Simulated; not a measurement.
# GdPbAu, PBE: a self-consistent calculation at fixed positions

Program: an electronic-structure code (development build), plane waves with its own PAW datasets. The cell is strained, with displaced atoms. It was generated, and needn't be a real material.

## Input

Lengths are in Å, energies in eV and positions fractional. Keys for the starting density, mixing and convergence are left out.

```yaml
crystal:
  lattice:
    - [-0.000859, 3.435763, 3.374609]
    - [3.447641, 0.016694, 3.357057]
    - [3.438298, 3.408867, 0.026037]
  atoms:
    - { symbol: Gd, position: [0.500852, 0.506646, 0.499451] }
    - { symbol: Pb, position: [0.998032, 0.999064, 0.007898] }
    - { symbol: Au, position: [0.234457, 0.246948, 0.268955] }
kpoints:
  mp_grid: { grid: [5, 5, 5], shift: [0.5, 0.0, 0.5] }
magnetization:
  spin_polarized: true
scf:
  occupations: { method: fermi_dirac }
hamiltonian:
  pseudopotentials: { kind: paw }
  xc: pbe
basis:
  ecutwfc: 420
```

## Result

- Free energy: -34389.9937 eV per cell, -11463.3312 eV per atom (its zero depends on the PAW datasets)
- Energy extrapolated to zero smearing: -34389.9767 eV per cell
- Valence electrons: 51
- k-points at the start of the run: 63
- Spin: collinear
- Total spin moment of the cell: about 7.0 μB

Electrons near each atom are the smooth valence density's integral over a sphere (radii in Å: Gd 1.40, Pb 1.40, Au 1.40). The spheres may overlap, only waves up to 11 Å⁻¹ are summed, and the values aren't ionic charges. The spin moments are the program's own, from other spheres that don't overlap.

| Atom | Electrons | Spin moment, μB |
|---|---|---|
| Gd 1 | 15.73 | 6.91 |
| Pb 2 | 12.15 | -0.02 |
| Au 3 | 18.00 | -0.02 |

Long-wave Fourier components of the smooth valence density, as its integral over the cell times exp(-iG·r), in electrons:

| h k l | d, Å | Re | Im |
|---|---|---|---|
| 1 0 0 | 3.947 | -1.74 | -14.0 |
| 1 1 1 | 3.946 | -3.09 | 14.5 |
| 0 1 0 | 3.919 | -2.84 | -13.6 |
| 0 0 1 | 3.905 | -4.82 | -14.6 |
| 0 1 1 | 3.443 | 7.12 | 0.48 |
| 1 0 1 | 3.414 | 7.00 | -0.06 |
| 1 1 0 | 3.353 | 6.95 | -1.88 |
| 1 -1 0 | 2.428 | 23.4 | 1.07 |
| 1 1 2 | 2.421 | 23.3 | -1.93 |
| 2 1 1 | 2.408 | 23.2 | 0.37 |
| 1 2 1 | 2.405 | 23.2 | -0.69 |
| 1 0 -1 | 2.399 | 22.9 | 2.25 |
| 0 1 -1 | 2.377 | 22.7 | 1.19 |
| 1 -1 -1 | 2.072 | -3.85 | 7.22 |

This state isn't known to be the ground state.
